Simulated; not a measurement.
# Sc2Al2S2C2, PBE0: a self-consistent calculation at fixed positions

Program: an electronic-structure code (development build), plane waves with its own PAW datasets. The cell is a known structure type with other elements put in, then strained and with its atoms displaced. It was generated, and needn't be a real material.

## Input

Lengths are in Å, energies in eV and positions fractional. Keys for the starting density, mixing and convergence are left out.

```yaml
crystal:
  lattice:
    - [1.637846, 2.954923, -0.117]
    - [-1.845773, 3.07497, -0.083526]
    - [-0.033772, -2.366483, 10.835951]
  atoms:
    - { symbol: Sc, position: [0.008528, 0.98532, 0.994987] }
    - { symbol: Sc, position: [0.491295, 0.508567, 0.499708] }
    - { symbol: Al, position: [0.749388, 0.728593, 0.219595] }
    - { symbol: Al, position: [0.257775, 0.25858, 0.778487] }
    - { symbol: S, position: [0.189254, 0.202986, 0.594656] }
    - { symbol: S, position: [0.794069, 0.801391, 0.402123] }
    - { symbol: C, position: [0.614969, 0.625539, 0.853725] }
    - { symbol: C, position: [0.355837, 0.392038, 0.143488] }
kpoints:
  mp_grid: { grid: [4, 4, 1], shift: [0, 0, 0] }
magnetization:
  spin_polarized: false
scf:
  occupations: { method: fermi_dirac, width: 0.0601 }
hamiltonian:
  pseudopotentials: { kind: paw }
  xc: pbe0
basis:
  ecutwfc: 420
```

## Result

The hybrid ran on the mesh above. Its free energy and density were then corrected to a 6×6×2 mesh, by adding the change that a PBE run showed between the two meshes.

- Free energy: -7657.9817 eV per cell, -957.2477 eV per atom (its zero depends on the PAW datasets)
- Valence electrons: 48
- k-points at the start of the run: 10
- Spin: not polarised

Electrons near each atom are the smooth valence density's integral over a sphere (radii in Å: Sc 1.40, Al 1.40, S 1.32, C 1.06). The spheres may overlap, only waves up to 11 Å⁻¹ are summed, and the values aren't ionic charges.

| Atom | Electrons |
|---|---|
| Sc 1 | 9.41 |
| Sc 2 | 10.75 |
| Al 3 | 2.80 |
| Al 4 | 2.78 |
| S 5 | 6.08 |
| S 6 | 6.07 |
| C 7 | 3.70 |
| C 8 | 3.68 |

Long-wave Fourier components of the smooth valence density, as its integral over the cell times exp(-iG·r), in electrons:

| h k l | d, Å | Re | Im |
|---|---|---|---|
| 0 0 1 | 10.749 | -3.49 | 0.25 |
| 0 0 2 | 5.375 | 16.0 | 0.58 |
| 0 0 3 | 3.583 | -4.84 | 0.53 |
| 0 1 0 | 3.086 | -2.39 | 1.15 |
| 0 1 -1 | 3.057 | 7.60 | 0.08 |
| 1 1 -1 | 3.010 | -2.34 | -0.01 |
| 1 1 0 | 2.918 | 7.33 | 0.06 |
| 1 0 -1 | 2.902 | 7.96 | -0.28 |
| 1 0 0 | 2.897 | -1.70 | -0.89 |
| 0 1 1 | 2.883 | 9.77 | 0.68 |
| 1 1 -2 | 2.880 | 9.73 | -0.22 |
| 0 1 -2 | 2.814 | 8.52 | 0.07 |
| 1 0 -2 | 2.715 | 8.07 | -0.51 |
| 1 0 1 | 2.703 | 8.94 | -0.18 |

This state isn't known to be the ground state.
